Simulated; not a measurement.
# Ti2O4, r2SCAN with spin-orbit coupling: a self-consistent calculation at fixed positions

Program: an electronic-structure code (development build), plane waves with its own PAW datasets. The cell is strained, with displaced atoms. It was generated, and needn't be a real material.

## Input

Lengths are in Å, energies in eV and positions fractional. Keys for the starting density, mixing and convergence are left out.

```yaml
crystal:
  lattice:
    - [4.476951, 0.150505, -0.224122]
    - [0.150505, 4.870275, -0.191134]
    - [-0.14476, -0.123454, 3.012577]
  atoms:
    - { symbol: Ti, position: [0.001271, 0.99604, 0.005719], spin: 1, spin_axis: [-0.04796, -0.0409, 0.99801] }
    - { symbol: Ti, position: [0.496913, 0.502472, 0.501926], spin: 1, spin_axis: [-0.04796, -0.0409, 0.99801] }
    - { symbol: O, position: [0.301086, 0.306811, 0.99624] }
    - { symbol: O, position: [0.196317, 0.800987, 0.497887] }
    - { symbol: O, position: [0.693331, 0.699988, 0.007546] }
    - { symbol: O, position: [0.808604, 0.210761, 0.496614] }
kpoints:
  mp_grid: { grid: [4, 4, 6], shift: [0.5, 0.0, 0.0] }
magnetization:
  noncollinear: true
  spin_orbit: true
scf:
  occupations: { method: fermi_dirac }
hamiltonian:
  pseudopotentials: { kind: paw_fr }
  xc: r2scan
basis:
  ecutwfc: 500
```

## Result

- Free energy: -7290.0908 eV per cell, -1215.0151 eV per atom (its zero depends on the PAW datasets)
- Energy extrapolated to zero smearing: -7290.0908 eV per cell
- Valence electrons: 48
- k-points at the start of the run: 96
- Spin: spinor wavefunctions, with every site's spin moment under 0.01 μB

Electrons near each atom are the smooth valence density's integral over a sphere (radii in Å: Ti 1.40, O 0.95). The spheres may overlap, only waves up to 11 Å⁻¹ are summed, and the values aren't ionic charges.

| Atom | Electrons |
|---|---|
| Ti 1 | 11.46 |
| Ti 2 | 11.82 |
| O 3 | 5.73 |
| O 4 | 5.81 |
| O 5 | 5.73 |
| O 6 | 5.78 |

Long-wave Fourier components of the smooth valence density, as its integral over the cell times exp(-iG·r), in electrons:

| h k l | d, Å | Re | Im |
|---|---|---|---|
| 0 1 0 | 4.852 | -0.58 | 0.33 |
| 1 0 0 | 4.455 | 0.12 | -0.35 |
| 1 1 0 | 3.382 | 17.4 | -0.31 |
| 1 -1 0 | 3.190 | 16.6 | 0.22 |
| 0 0 1 | 2.995 | -0.03 | -0.45 |
| 0 1 -1 | 2.639 | 7.46 | 0.52 |
| 1 0 -1 | 2.602 | 6.78 | 0.40 |
| 0 1 1 | 2.467 | 7.41 | -0.12 |
| 0 2 0 | 2.426 | -0.55 | 0.85 |
| 1 1 -1 | 2.395 | -13.4 | 0.70 |
| 1 0 1 | 2.384 | 6.76 | -0.23 |
| 2 0 0 | 2.228 | 0.20 | 0.09 |
| 1 -1 -1 | 2.203 | 12.4 | 0.14 |
| 1 2 0 | 2.185 | 7.27 | 0.01 |

This state isn't known to be the ground state.
